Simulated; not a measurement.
# Fe2F6, PBE +U: a self-consistent calculation at fixed positions

Program: an electronic-structure code (development build), plane waves with its own PAW datasets. The cell is strained, with displaced atoms. It was generated, and needn't be a real material.

## Input

Lengths are in Å, energies in eV and positions fractional. Keys for the starting density, mixing and convergence are left out.

```yaml
crystal:
  lattice:
    - [5.309953, 0.051956, -0.015841]
    - [-2.653758, 1.513105, 4.524375]
    - [2.609982, -4.555683, -0.019731]
  atoms:
    - { symbol: Fe, position: [0.974833, 0.978733, 0.002852] }
    - { symbol: Fe, position: [0.471894, 0.524842, 0.579949] }
    - { symbol: F, position: [0.150895, 0.238384, 0.745086] }
    - { symbol: F, position: [0.788122, 0.253922, 0.362036] }
    - { symbol: F, position: [0.375902, 0.262206, 0.111803] }
    - { symbol: F, position: [0.885781, 0.736872, 0.20571] }
    - { symbol: F, position: [0.265219, 0.778504, 0.633305] }
    - { symbol: F, position: [0.655356, 0.761727, 0.851102] }
kpoints:
  mp_grid: { grid: [4, 4, 4], shift: [0.5, 0.5, 0.5] }
magnetization:
  spin_polarized: false
scf:
  occupations: { method: methfessel_paxton, width: 0.2567 }
  lower_state_search: "off"
hamiltonian:
  pseudopotentials: { kind: paw }
  xc: pbe
  hubbard:
    projectors: all-electron-ortho-atomic
    sites: [{ species: Fe, l: d, u_eff: 3.71 }]
basis:
  ecutwfc: 420
```

## Result

- Free energy: -13801.5822 eV per cell, -1725.1978 eV per atom (its zero depends on the PAW datasets)
- Energy extrapolated to zero smearing: -13801.5788 eV per cell
- Valence electrons: 74
- k-points at the start of the run: 32
- Spin: not polarised

Electrons near each atom are the smooth valence density's integral over a sphere (radii in Å: Fe 1.40, F 0.96). The spheres may overlap, only waves up to 11 Å⁻¹ are summed, and the values aren't ionic charges.

| Atom | Electrons |
|---|---|
| Fe 1 | 16.18 |
| Fe 2 | 15.95 |
| F 3 | 6.69 |
| F 4 | 6.63 |
| F 5 | 6.59 |
| F 6 | 6.64 |
| F 7 | 6.65 |
| F 8 | 6.78 |

Eigenvalues of the Hubbard occupation matrices (for one spin):

- Fe 1 3d: 0.25 0.26 0.55 0.99 0.99
- Fe 2 3d: 0.16 0.18 0.78 0.98 1.00

Long-wave Fourier components of the smooth valence density, as its integral over the cell times exp(-iG·r), in electrons:

| h k l | d, Å | Re | Im |
|---|---|---|---|
| 0 1 0 | 4.512 | 0.92 | 3.60 |
| 1 0 0 | 4.380 | 1.31 | -0.66 |
| 0 0 1 | 4.332 | 3.36 | 7.08 |
| 1 -1 1 | 4.327 | 3.24 | 2.05 |
| 1 -1 0 | 3.828 | 30.2 | 3.24 |
| 0 1 -1 | 3.803 | 29.0 | 4.37 |
| 1 0 1 | 3.765 | 30.1 | -3.38 |
| 1 1 0 | 2.729 | 15.3 | 2.21 |
| 1 -2 1 | 2.727 | 16.9 | 0.85 |
| 0 1 1 | 2.715 | 13.0 | -2.57 |
| 1 0 -1 | 2.670 | 5.24 | 11.4 |
| 2 -1 1 | 2.655 | 8.85 | 2.78 |
| 1 -1 2 | 2.625 | 2.75 | -9.11 |
| 1 -2 0 | 2.340 | -1.22 | -3.74 |

A later search on this cell and these settings reached a state 6.6 meV per atom lower, so the state above isn't the ground state.
